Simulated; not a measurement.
# P2N2, PBE: a self-consistent calculation at fixed positions

Program: an electronic-structure code (development build), plane waves with its own PAW datasets. The cell is a known structure type with other elements put in, then strained and with its atoms displaced. It was generated, and needn't be a real material.

## Input

Lengths are in Å, energies in eV and positions fractional. Keys for the starting density, mixing and convergence are left out.

```yaml
crystal:
  lattice:
    - [1.622905, 2.787603, -0.017051]
    - [-1.561427, 2.752108, 0.050483]
    - [-0.175429, 0.050141, 7.802806]
  atoms:
    - { symbol: P, position: [0.018237, 0.996491, 0.513465] }
    - { symbol: P, position: [0.372586, 0.362073, 0.993539] }
    - { symbol: "N", position: [0.034735, 0.988065, 0.003548] }
    - { symbol: "N", position: [0.32859, 0.341475, 0.489281] }
kpoints:
  mp_grid: { grid: [6, 7, 3], shift: [0.5, 0.5, 0.0] }
magnetization:
  spin_polarized: false
scf:
  occupations: { method: cold, width: 0.0301 }
  lower_state_search: "off"
hamiltonian:
  pseudopotentials: { kind: paw }
  xc: pbe
basis:
  ecutwfc: 420
```

## Result

- Free energy: -2275.0029 eV per cell, -568.7507 eV per atom (its zero depends on the PAW datasets)
- Energy extrapolated to zero smearing: -2275.0029 eV per cell
- Valence electrons: 20
- k-points at the start of the run: 63
- Spin: not polarised

Electrons near each atom are the smooth valence density's integral over a sphere (radii in Å: P 1.39, N 1.02). The spheres may overlap, only waves up to 11 Å⁻¹ are summed, and the values aren't ionic charges.

| Atom | Electrons |
|---|---|
| P 1 | 5.14 |
| P 2 | 5.24 |
| N 3 | 4.97 |
| N 4 | 4.94 |

Long-wave Fourier components of the smooth valence density, as its integral over the cell times exp(-iG·r), in electrons:

| h k l | d, Å | Re | Im |
|---|---|---|---|
| 0 0 1 | 7.797 | 0.02 | 0.12 |
| 0 0 2 | 3.898 | 12.7 | 0.10 |
| 1 0 0 | 2.786 | 2.05 | -4.73 |
| 1 1 0 | 2.769 | 2.90 | 3.65 |
| 0 1 0 | 2.732 | 1.94 | -3.44 |
| 1 0 -1 | 2.650 | 2.39 | 1.12 |
| 1 1 1 | 2.620 | 3.19 | -1.55 |
| 0 1 1 | 2.615 | 2.55 | 1.95 |
| 0 0 3 | 2.599 | 0.11 | -0.29 |
| 1 1 -1 | 2.599 | 2.98 | -1.91 |
| 1 0 1 | 2.598 | 2.20 | 1.38 |
| 0 1 -1 | 2.543 | 2.77 | 1.65 |
| 1 0 -2 | 2.302 | 1.20 | -2.90 |
| 0 1 2 | 2.285 | 1.75 | -2.98 |

This state isn't known to be the ground state.
